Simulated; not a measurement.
# Lu4N4, PBE: a self-consistent calculation at fixed positions

Program: an electronic-structure code (development build), plane waves with its own PAW datasets. The cell is strained, with displaced atoms. It was generated, and needn't be a real material.

## Input

Lengths are in Å, energies in eV and positions fractional. Keys for the starting density, mixing and convergence are left out.

```yaml
crystal:
  lattice:
    - [-4.738673, -0.060768, -0.031665]
    - [0.031665, 0.125557, 4.856513]
    - [2.445937, 4.861536, 2.569646]
  atoms:
    - { symbol: Lu, position: [0.028343, 0.020867, 0.002716] }
    - { symbol: Lu, position: [0.472446, 0.517068, 0.965572] }
    - { symbol: Lu, position: [0.751518, 0.722094, 0.523963] }
    - { symbol: Lu, position: [0.266344, 0.230521, 0.53561] }
    - { symbol: "N", position: [0.751528, 0.253186, 0.483325] }
    - { symbol: "N", position: [0.278396, 0.710958, 0.531336] }
    - { symbol: "N", position: [0.994214, 0.510315, 0.990585] }
    - { symbol: "N", position: [0.477426, 0.987092, 0.996523] }
kpoints:
  mp_grid: { grid: [4, 4, 4], shift: [0.5, 0.5, 0.0] }
magnetization:
  spin_polarized: false
scf:
  occupations: { method: fermi_dirac }
  lower_state_search: "off"
hamiltonian:
  pseudopotentials: { kind: paw }
  xc: pbe
basis:
  ecutwfc: 420
```

## Result

- Free energy: -60478.4231 eV per cell, -7559.8029 eV per atom (its zero depends on the PAW datasets)
- Energy extrapolated to zero smearing: -60478.4222 eV per cell
- Valence electrons: 120
- k-points at the start of the run: 32
- Spin: not polarised

Electrons near each atom are the smooth valence density's integral over a sphere (radii in Å: Lu 1.40, N 1.02). The spheres may overlap, only waves up to 11 Å⁻¹ are summed, and the values aren't ionic charges.

| Atom | Electrons |
|---|---|
| Lu 1 | 23.12 |
| Lu 2 | 23.27 |
| Lu 3 | 23.16 |
| Lu 4 | 23.15 |
| N 5 | 4.82 |
| N 6 | 4.95 |
| N 7 | 4.87 |
| N 8 | 4.92 |

Long-wave Fourier components of the smooth valence density, as its integral over the cell times exp(-iG·r), in electrons:

| h k l | d, Å | Re | Im |
|---|---|---|---|
| 0 0 1 | 4.762 | 0.38 | 12.8 |
| 0 1 1 | 4.417 | 2.28 | -4.88 |
| 1 0 -1 | 4.285 | -0.41 | -2.96 |
| 0 1 0 | 4.235 | -2.31 | -0.15 |
| 1 0 0 | 4.200 | -2.60 | -7.32 |
| 1 -1 -1 | 3.410 | -0.15 | -0.28 |
| 1 1 0 | 3.369 | -0.57 | -8.39 |
| 1 -1 -2 | 2.847 | 52.6 | 3.65 |
| 1 1 1 | 2.774 | 50.9 | -4.50 |
| 1 1 -1 | 2.727 | 50.2 | 1.08 |
| 0 1 2 | 2.722 | -1.42 | -6.89 |
| 1 -1 0 | 2.704 | 50.8 | -2.09 |
| 1 0 -2 | 2.668 | 2.55 | 1.49 |
| 1 0 1 | 2.607 | 4.89 | -10.1 |

This state isn't known to be the ground state.
